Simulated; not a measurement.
# SiAl2, PBE: a self-consistent calculation at fixed positions

Program: an electronic-structure code (development build), plane waves with its own PAW datasets. The cell is a known structure type with other elements put in, then strained and with its atoms displaced. It was generated, and needn't be a real material.

## Input

Lengths are in Å, energies in eV and positions fractional. Keys for the starting density, mixing and convergence are left out.

```yaml
crystal:
  lattice:
    - [0.032015, 3.076587, 3.071105]
    - [3.093352, 0.040714, 3.062406]
    - [3.135736, 3.110272, -0.00167]
  atoms:
    - { symbol: Si, position: [0.028116, 0.980129, 0.006358] }
    - { symbol: Al, position: [0.227426, 0.244248, 0.253148] }
    - { symbol: Al, position: [0.743018, 0.749478, 0.73823] }
kpoints:
  mp_grid: { grid: [5, 5, 5], shift: [0.0, 0.5, 0.5] }
magnetization:
  spin_polarized: false
scf:
  occupations: { method: fermi_dirac }
  lower_state_search: "off"
hamiltonian:
  pseudopotentials: { kind: paw }
  xc: pbe
basis:
  ecutwfc: 420
```

## Result

- Free energy: -1710.1250 eV per cell, -570.0417 eV per atom (its zero depends on the PAW datasets)
- Energy extrapolated to zero smearing: -1710.1035 eV per cell
- Valence electrons: 10
- k-points at the start of the run: 63
- Spin: not polarised

Electrons near each atom are the smooth valence density's integral over a sphere (radii in Å: Si 1.40, Al 1.40). The spheres may overlap, only waves up to 11 Å⁻¹ are summed, and the values aren't ionic charges.

| Atom | Electrons |
|---|---|
| Si 1 | 3.41 |
| Al 2 | 2.01 |
| Al 3 | 2.01 |

Long-wave Fourier components of the smooth valence density, as its integral over the cell times exp(-iG·r), in electrons:

| h k l | d, Å | Re | Im |
|---|---|---|---|
| 0 0 1 | 3.586 | 1.55 | -0.07 |
| 1 1 1 | 3.583 | 1.60 | -0.18 |
| 1 0 0 | 3.534 | 1.66 | -0.30 |
| 0 1 0 | 3.521 | 1.61 | 0.21 |
| 0 1 1 | 3.098 | 0.11 | 0.06 |
| 1 0 1 | 3.072 | 0.08 | -0.39 |
| 1 1 0 | 3.068 | 0.12 | -0.18 |
| 1 1 2 | 2.208 | 0.10 | -0.05 |
| 1 0 -1 | 2.183 | 0.05 | -0.03 |
| 1 2 1 | 2.176 | 0.03 | -0.02 |
| 2 1 1 | 2.173 | 0.03 | -0.08 |
| 0 1 -1 | 2.168 | 0.02 | 0.03 |
| 1 -1 0 | 2.156 | -0.01 | -0.05 |
| 0 1 2 | 1.879 | -0.17 | 0.01 |

This state isn't known to be the ground state.
